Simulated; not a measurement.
# RuCl, HSE06: a self-consistent calculation at fixed positions

Program: an electronic-structure code (development build), plane waves with its own PAW datasets. The cell is a known structure type with other elements put in, at an estimated volume. It was generated, and needn't be a real material.

## Input

Lengths are in Å, energies in eV and positions fractional. Keys for the starting density, mixing and convergence are left out.

```yaml
crystal:
  lattice:
    - [3.4171, 0.0, 0.0]
    - [0.0, 3.4171, 0.0]
    - [0.0, 0.0, 3.4171]
  atoms:
    - { symbol: Ru, position: [0.0, 0.0, 0.0], spin: 2.0 }
    - { symbol: Cl, position: [0.5, 0.5, 0.5] }
kpoints:
  mp_grid: { grid: [3, 3, 3], shift: [0, 0, 0] }
magnetization:
  spin_polarized: true
scf:
  occupations: { method: fermi_dirac, width: 0.0766 }
hamiltonian:
  pseudopotentials: { kind: paw }
  xc: hse06
basis:
  ecutwfc: 420
```

## Result

The hybrid ran on the mesh above. Its free energy and density were then corrected to a 5×5×5 mesh, by adding the change that a PBE run showed between the two meshes.

- Free energy: -6959.3231 eV per cell, -3479.6615 eV per atom (its zero depends on the PAW datasets)
- Valence electrons: 23
- k-points at the start of the run: 4
- Spin: collinear
- Total spin moment of the cell: about 3.0 μB

Electrons near each atom are the smooth valence density's integral over a sphere (radii in Å: Ru 1.40, Cl 1.28). The spheres may overlap, only waves up to 11 Å⁻¹ are summed, and the values aren't ionic charges. The spin moments are the program's own, from other spheres that don't overlap.

| Atom | Electrons | Spin moment, μB |
|---|---|---|
| Ru 1 | 14.50 | 2.70 |
| Cl 2 | 6.21 | 0.16 |

Long-wave Fourier components of the smooth valence density, as its integral over the cell times exp(-iG·r), in electrons:

| h k l | d, Å | Re | Im |
|---|---|---|---|
| 0 0 1 | 3.417 | 6.60 | 0.00 |
| 0 1 0 | 3.417 | 6.60 | 0.00 |
| 1 0 0 | 3.417 | 6.60 | 0.00 |
| 0 1 1 | 2.416 | 10.1 | 0.00 |
| 0 1 -1 | 2.416 | 10.1 | 0.00 |
| 1 0 1 | 2.416 | 10.1 | 0.00 |
| 1 0 -1 | 2.416 | 10.1 | 0.00 |
| 1 1 0 | 2.416 | 10.1 | 0.00 |
| 1 -1 0 | 2.416 | 10.1 | 0.00 |
| 1 1 1 | 1.973 | 4.42 | 0.00 |
| 1 1 -1 | 1.973 | 4.42 | 0.00 |
| 1 -1 1 | 1.973 | 4.42 | 0.00 |
| 1 -1 -1 | 1.973 | 4.42 | 0.00 |
| 0 0 2 | 1.709 | 5.25 | 0.00 |

This state isn't known to be the ground state.
